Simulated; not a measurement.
# SbO5EuBa2, r2SCAN: a self-consistent calculation at fixed positions

Program: an electronic-structure code (development build), plane waves with its own PAW datasets. The cell is a crystal's, with a point defect. It was generated, and needn't be a real material.

## Input

Lengths are in Å, energies in eV and positions fractional. Keys for the starting density, mixing and convergence are left out.

```yaml
crystal:
  lattice:
    - [0.029708, 4.314338, 4.30517]
    - [4.253367, 0.06324, 4.271638]
    - [4.276309, 4.303749, 0.040297]
  atoms:
    - { symbol: Sb, position: [0.00018, 0.00676, 0.993269] }
    - { symbol: O, position: [0.790348, 0.240568, 0.205837] }
    - { symbol: O, position: [0.216483, 0.757482, 0.262624] }
    - { symbol: O, position: [0.227871, 0.774844, 0.767566] }
    - { symbol: O, position: [0.784443, 0.223121, 0.782792] }
    - { symbol: O, position: [0.757898, 0.771597, 0.263558] }
    - { symbol: Eu, position: [0.511758, 0.486046, 0.489759] }
    - { symbol: Ba, position: [0.250625, 0.21834, 0.272758] }
    - { symbol: Ba, position: [0.728716, 0.76801, 0.729911] }
kpoints:
  mp_grid: { grid: [4, 4, 4], shift: [0.5, 0.0, 0.0] }
magnetization:
  spin_polarized: false
scf:
  occupations: { method: cold, width: 0.0228 }
hamiltonian:
  pseudopotentials: { kind: paw }
  xc: r2scan
total_charge: 1
basis:
  ecutwfc: 500
```

## Result

- Free energy: -30064.4241 eV per cell, -3340.4916 eV per atom (its zero depends on the PAW datasets)
- Energy extrapolated to zero smearing: -30064.4239 eV per cell
- Valence electrons: 81
- k-points at the start of the run: 32
- Spin: not polarised

Electrons near each atom are the smooth valence density's integral over a sphere (radii in Å: Sb 1.40, O 0.95, Eu 1.40, Ba 1.40). The spheres may overlap, only waves up to 11 Å⁻¹ are summed, and the values aren't ionic charges.

| Atom | Electrons |
|---|---|
| Sb 1 | 14.02 |
| O 2 | 5.76 |
| O 3 | 5.67 |
| O 4 | 5.71 |
| O 5 | 5.79 |
| O 6 | 5.70 |
| Eu 7 | 14.74 |
| Ba 8 | 7.30 |
| Ba 9 | 7.31 |

Long-wave Fourier components of the smooth valence density, as its integral over the cell times exp(-iG·r), in electrons:

| h k l | d, Å | Re | Im |
|---|---|---|---|
| 1 1 1 | 4.976 | 3.72 | 4.25 |
| 1 0 0 | 4.930 | 2.51 | 6.33 |
| 0 0 1 | 4.914 | -0.79 | -5.83 |
| 0 1 0 | 4.879 | 3.67 | 4.04 |
| 1 0 1 | 4.277 | 18.0 | 0.77 |
| 1 1 0 | 4.268 | 28.1 | -1.15 |
| 0 1 1 | 4.250 | 17.5 | -0.93 |
| 2 1 1 | 3.047 | 21.6 | 2.56 |
| 1 1 2 | 3.033 | 12.0 | 2.25 |
| 1 2 1 | 3.014 | 20.9 | 4.32 |
| 1 0 -1 | 3.009 | 21.0 | 1.00 |
| 1 -1 0 | 2.996 | 12.0 | -0.01 |
| 0 1 -1 | 2.995 | 20.4 | -3.07 |
| 2 1 2 | 2.598 | -2.80 | 3.98 |

This state isn't known to be the ground state.
